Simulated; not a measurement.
# Cl4Cd2, a composed functional: a self-consistent calculation at fixed positions

Program: an electronic-structure code (development build), plane waves with its own PAW datasets. The cell is a known structure type with other elements put in, then strained and with its atoms displaced. It was generated, and needn't be a real material.

## Input

Lengths are in Å, energies in eV and positions fractional. Keys for the starting density, mixing and convergence are left out.

```yaml
crystal:
  lattice:
    - [1.93563, 3.248551, -0.025247]
    - [-1.929939, 3.245266, -0.056401]
    - [0.098201, -0.148588, 11.869788]
  atoms:
    - { symbol: Cl, position: [0.322208, 0.335217, 0.994268] }
    - { symbol: Cl, position: [0.648607, 0.652321, 0.489976] }
    - { symbol: Cd, position: [0.323666, 0.32032, 0.372571] }
    - { symbol: Cd, position: [0.688762, 0.654933, 0.870918] }
    - { symbol: Cl, position: [0.009989, 0.962187, 0.253752] }
    - { symbol: Cl, position: [0.005653, 0.0336, 0.744682] }
kpoints:
  mp_grid: { grid: [4, 4, 1], shift: [0, 0, 0] }
magnetization:
  spin_polarized: false
scf:
  occupations: { method: fermi_dirac }
hamiltonian:
  pseudopotentials: { kind: paw }
  xc: { exchange: pbesol, correlation: pbesol, exx: { coeff: 0.349 } }
basis:
  ecutwfc: 420
```

## Result

The hybrid ran on the mesh above. Its free energy and density were then corrected to a 5×5×2 mesh, by adding the change that a PBEsol run showed between the two meshes.

- Free energy: -20717.4632 eV per cell, -3452.9105 eV per atom (its zero depends on the PAW datasets)
- Valence electrons: 68
- k-points at the start of the run: 10
- Spin: not polarised

Electrons near each atom are the smooth valence density's integral over a sphere (radii in Å: Cl 1.28, Cd 1.40). The spheres may overlap, only waves up to 11 Å⁻¹ are summed, and the values aren't ionic charges.

| Atom | Electrons |
|---|---|
| Cl 1 | 6.23 |
| Cl 2 | 6.25 |
| Cd 3 | 18.63 |
| Cd 4 | 18.56 |
| Cl 5 | 6.25 |
| Cl 6 | 6.22 |

Long-wave Fourier components of the smooth valence density, as its integral over the cell times exp(-iG·r), in electrons:

| h k l | d, Å | Re | Im |
|---|---|---|---|
| 0 0 1 | 11.866 | -0.52 | -0.05 |
| 0 0 2 | 5.933 | -1.50 | 36.3 |
| 0 0 3 | 3.955 | 0.55 | -0.74 |
| 1 0 0 | 3.324 | -7.85 | -0.32 |
| 0 1 0 | 3.318 | -10.7 | -1.19 |
| 1 1 0 | 3.246 | -12.3 | -1.38 |
| 0 1 -1 | 3.218 | 14.2 | 11.7 |
| 1 0 1 | 3.202 | -17.0 | 11.9 |
| 1 0 -1 | 3.200 | 19.2 | 10.3 |
| 0 1 1 | 3.174 | -16.5 | 8.99 |
| 1 1 -1 | 3.151 | -17.8 | -9.30 |
| 1 1 1 | 3.111 | 16.8 | -8.32 |
| 0 0 4 | 2.966 | -13.1 | -0.70 |
| 0 1 -2 | 2.930 | -10.5 | 13.1 |

This state isn't known to be the ground state.
